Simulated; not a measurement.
# Br6Cr2Cs2, PBEsol +U: a self-consistent calculation at fixed positions

Program: an electronic-structure code (development build), plane waves with its own PAW datasets. The cell is a slab in vacuum. It was generated, and needn't be a real material.

## Input

Lengths are in Å, energies in eV and positions fractional. Keys for the starting density, mixing and convergence are left out.

```yaml
crystal:
  lattice:
    - [6.320361, 0.0, 0.0]
    - [-0.000827, 12.799205, 0.0]
    - [0.0, 0.0, 13.117852]
  atoms:
    - { symbol: Br, position: [0.277133, 0.300318, 0.085903], spin: 0.0 }
    - { symbol: Br, position: [0.765745, 0.461669, 0.087512], spin: 0.0 }
    - { symbol: Br, position: [0.265417, 0.534072, 0.204524], spin: 0.0 }
    - { symbol: Br, position: [0.779381, 0.966541, 0.07425], spin: 0.0 }
    - { symbol: Br, position: [0.259076, 0.798696, 0.071385], spin: 0.0 }
    - { symbol: Br, position: [0.787367, 0.214764, 0.220956], spin: 0.0 }
    - { symbol: Cr, position: [0.99568, 0.375353, 0.206524], spin: 3.0 }
    - { symbol: Cr, position: [0.489991, 0.392702, 0.203351], spin: -3.0 }
    - { symbol: Cs, position: [0.767271, 0.705031, 0.214447], spin: 0.0 }
    - { symbol: Cs, position: [0.255851, 0.05297, 0.214838], spin: 0.0 }
kpoints:
  mp_grid: { grid: [3, 2, 1], shift: [0.0, 0.5, 0.0] }
magnetization:
  spin_polarized: true
scf:
  occupations: { method: gaussian, width: 0.1398 }
hamiltonian:
  pseudopotentials: { kind: paw }
  xc: pbesol
  hubbard:
    projectors: all-electron-ortho-atomic
    sites: [{ species: Cr, l: d, u_eff: 1.43 }]
basis:
  ecutwfc: 420
```

## Result

- Free energy: -34293.6677 eV per cell, -3429.3668 eV per atom (its zero depends on the PAW datasets)
- Energy extrapolated to zero smearing: -34293.6195 eV per cell
- Valence electrons: 88
- k-points at the start of the run: 3
- Spin: collinear
- Total spin moment of the cell: about 0.5 μB

Electrons near each atom are the smooth valence density's integral over a sphere (radii in Å: Br 1.40, Cr 1.40, Cs 1.40). The spheres may overlap, only waves up to 11 Å⁻¹ are summed, and the values aren't ionic charges. The spin moments are the program's own, from other spheres that don't overlap.

| Atom | Electrons | Spin moment, μB |
|---|---|---|
| Br 1 | 6.16 | 0.01 |
| Br 2 | 6.18 | -0.01 |
| Br 3 | 6.17 | 0.00 |
| Br 4 | 5.95 | 0.19 |
| Br 5 | 5.95 | 0.19 |
| Br 6 | 6.08 | 0.00 |
| Cr 7 | 13.11 | 3.42 |
| Cr 8 | 13.24 | -3.28 |
| Cs 9 | 6.67 | 0.00 |
| Cs 10 | 6.67 | 0.00 |

Long-wave Fourier components of the smooth valence density, as its integral over the cell times exp(-iG·r), in electrons:

| h k l | d, Å | Re | Im |
|---|---|---|---|
| 0 0 1 | 13.118 | 38.5 | -68.1 |
| 0 1 0 | 12.799 | -19.5 | -17.9 |
| 0 1 1 | 9.161 | -22.9 | 14.9 |
| 0 1 -1 | 9.161 | 12.3 | -23.1 |
| 0 0 2 | 6.559 | -31.2 | -44.7 |
| 0 2 0 | 6.400 | 3.44 | 24.0 |
| 1 0 0 | 6.320 | 1.66 | -0.63 |
| 0 1 2 | 5.837 | 7.22 | 26.2 |
| 0 1 -2 | 5.837 | 25.0 | 4.22 |
| 0 2 1 | 5.752 | 19.0 | 11.4 |
| 0 2 -1 | 5.752 | -14.9 | 16.9 |
| 1 0 1 | 5.694 | -0.05 | -2.24 |
| 1 0 -1 | 5.694 | 0.56 | 0.62 |
| 1 -1 0 | 5.667 | 3.31 | 0.47 |

This state isn't known to be the ground state.
